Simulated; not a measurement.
# Li2Se2H2, r2SCAN: a self-consistent calculation at fixed positions

Program: an electronic-structure code (development build), plane waves with its own PAW datasets. The cell is a known structure type with other elements put in, at an estimated volume, with no exact symmetry. It was generated, and needn't be a real material.

## Input

Lengths are in Å, energies in eV and positions fractional. Keys for the starting density, mixing and convergence are left out.

```yaml
crystal:
  lattice:
    - [-6.56136429, -0.06881564, 0.02236559]
    - [-0.04141518, -3.09161876, 2.96581133]
    - [0.02138236, 2.99479078, 2.86716383]
  atoms:
    - { symbol: Li, position: [0.496177, 0.497495, 0.501957] }
    - { symbol: Li, position: [0.99672, 0.51091, 0.506447] }
    - { symbol: Se, position: [0.255895, 0.479074, 0.992043] }
    - { symbol: Se, position: [0.745511, 0.009917, 0.466557] }
    - { symbol: H, position: [0.751689, 0.97727, 0.139446] }
    - { symbol: H, position: [0.252079, 0.12822, 0.003436] }
kpoints:
  mp_grid: { grid: [3, 4, 4], shift: [0.5, 0.5, 0.0] }
magnetization:
  spin_polarized: false
scf:
  occupations: { method: fermi_dirac }
  lower_state_search: "off"
hamiltonian:
  pseudopotentials: { kind: paw }
  xc: r2scan
basis:
  ecutwfc: 500
```

## Result

- Free energy: -11402.6391 eV per cell, -1900.4398 eV per atom (its zero depends on the PAW datasets)
- Energy extrapolated to zero smearing: -11402.6391 eV per cell
- Valence electrons: 40
- k-points at the start of the run: 24
- Spin: not polarised

Electrons near each atom are the smooth valence density's integral over a sphere (radii in Å: Li 1.40, Se 1.40, H 0.66). The spheres may overlap, only waves up to 11 Å⁻¹ are summed, and the values aren't ionic charges.

| Atom | Electrons |
|---|---|
| Li 1 | 2.63 |
| Li 2 | 2.55 |
| Se 3 | 15.21 |
| Se 4 | 15.34 |
| H 5 | 0.80 |
| H 6 | 0.66 |

Long-wave Fourier components of the smooth valence density, as its integral over the cell times exp(-iG·r), in electrons:

| h k l | d, Å | Re | Im |
|---|---|---|---|
| 1 0 0 | 6.560 | -0.96 | 0.01 |
| 0 1 0 | 4.280 | -3.05 | -2.91 |
| 0 0 1 | 4.142 | -2.91 | -2.58 |
| 1 1 0 | 3.616 | -1.36 | 24.8 |
| 1 -1 0 | 3.553 | 1.60 | 24.0 |
| 1 0 -1 | 3.518 | -3.76 | -24.1 |
| 1 0 1 | 3.487 | 3.53 | -23.8 |
| 2 0 0 | 3.280 | -20.3 | 0.40 |
| 0 1 -1 | 3.042 | -17.3 | 2.17 |
| 0 1 1 | 2.915 | -16.8 | -4.62 |
| 1 1 -1 | 2.781 | -3.94 | 0.13 |
| 1 -1 1 | 2.738 | 5.19 | 0.40 |
| 1 1 1 | 2.670 | 0.27 | -0.14 |
| 1 -1 -1 | 2.658 | 0.99 | 0.03 |

This state isn't known to be the ground state.
